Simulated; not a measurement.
# O6Cd2Ge2Cr, a composed functional: a self-consistent calculation at fixed positions

Program: an electronic-structure code (development build), plane waves with its own PAW datasets. The cell is a crystal's, with a point defect. It was generated, and needn't be a real material.

## Input

Lengths are in Å, energies in eV and positions fractional. Keys for the starting density, mixing and convergence are left out.

```yaml
crystal:
  lattice:
    - [2.684203, 4.464367, -0.000774]
    - [-2.584301, 4.406688, -0.035316]
    - [0.000418, -2.977355, 5.028177]
  atoms:
    - { symbol: O, position: [0.563635, 0.963958, 0.722895] }
    - { symbol: O, position: [0.193831, 0.571716, 0.713113] }
    - { symbol: O, position: [0.968818, 0.191032, 0.719445] }
    - { symbol: O, position: [0.445819, 0.030847, 0.287039] }
    - { symbol: O, position: [0.814005, 0.428611, 0.281233] }
    - { symbol: O, position: [0.030438, 0.801701, 0.278107] }
    - { symbol: Cd, position: [0.365429, 0.358491, 0.097518] }
    - { symbol: Cd, position: [0.630032, 0.628374, 0.891327] }
    - { symbol: Ge, position: [0.169844, 0.146256, 0.466114] }
    - { symbol: Ge, position: [0.854264, 0.834687, 0.53658] }
    - { symbol: Cr, position: [0.973593, 0.143733, 0.984833] }
kpoints:
  mp_grid: { grid: [4, 4, 4], shift: [0.5, 0.5, 0.0] }
magnetization:
  spin_polarized: false
scf:
  occupations: { method: fermi_dirac }
  lower_state_search: "off"
hamiltonian:
  pseudopotentials: { kind: paw }
  xc:
    exchange: { pbe: { weight: 1.0, kappa: 0.607, mu: 0.1586 } }
    correlation: pbe
total_charge: -1
basis:
  ecutwfc: 420
```

## Result

- Free energy: -31634.9262 eV per cell, -2875.9024 eV per atom (its zero depends on the PAW datasets)
- Energy extrapolated to zero smearing: -31634.7988 eV per cell
- Valence electrons: 119
- k-points at the start of the run: 32
- Spin: not polarised

Electrons near each atom are the smooth valence density's integral over a sphere (radii in Å: O 0.95, Cd 1.40, Ge 1.40, Cr 1.40). The spheres may overlap, only waves up to 11 Å⁻¹ are summed, and the values aren't ionic charges.

| Atom | Electrons |
|---|---|
| O 1 | 5.74 |
| O 2 | 5.77 |
| O 3 | 5.95 |
| O 4 | 5.75 |
| O 5 | 5.81 |
| O 6 | 5.72 |
| Cd 7 | 19.04 |
| Cd 8 | 19.13 |
| Ge 9 | 14.20 |
| Ge 10 | 14.40 |
| Cr 11 | 15.05 |

Long-wave Fourier components of the smooth valence density, as its integral over the cell times exp(-iG·r), in electrons:

| h k l | d, Å | Re | Im |
|---|---|---|---|
| 0 0 1 | 5.016 | 9.60 | 2.29 |
| 1 0 0 | 4.385 | 6.09 | 0.82 |
| 0 1 0 | 4.280 | 2.46 | -8.79 |
| 1 1 -1 | 4.263 | 2.43 | -9.56 |
| 1 0 -1 | 3.896 | -3.88 | 1.82 |
| 0 1 -1 | 3.879 | -7.98 | -10.0 |
| 1 1 0 | 3.807 | -7.74 | -7.04 |
| 1 0 1 | 2.916 | -27.8 | 2.29 |
| 1 1 -2 | 2.881 | -32.6 | -6.70 |
| 0 1 1 | 2.860 | -30.8 | -9.10 |
| 1 -1 0 | 2.634 | 34.6 | 4.94 |
| 2 1 -1 | 2.603 | 37.0 | -6.00 |
| 1 2 -1 | 2.554 | 29.9 | -5.75 |
| 0 1 -2 | 2.517 | 16.5 | -8.51 |

This state isn't known to be the ground state.
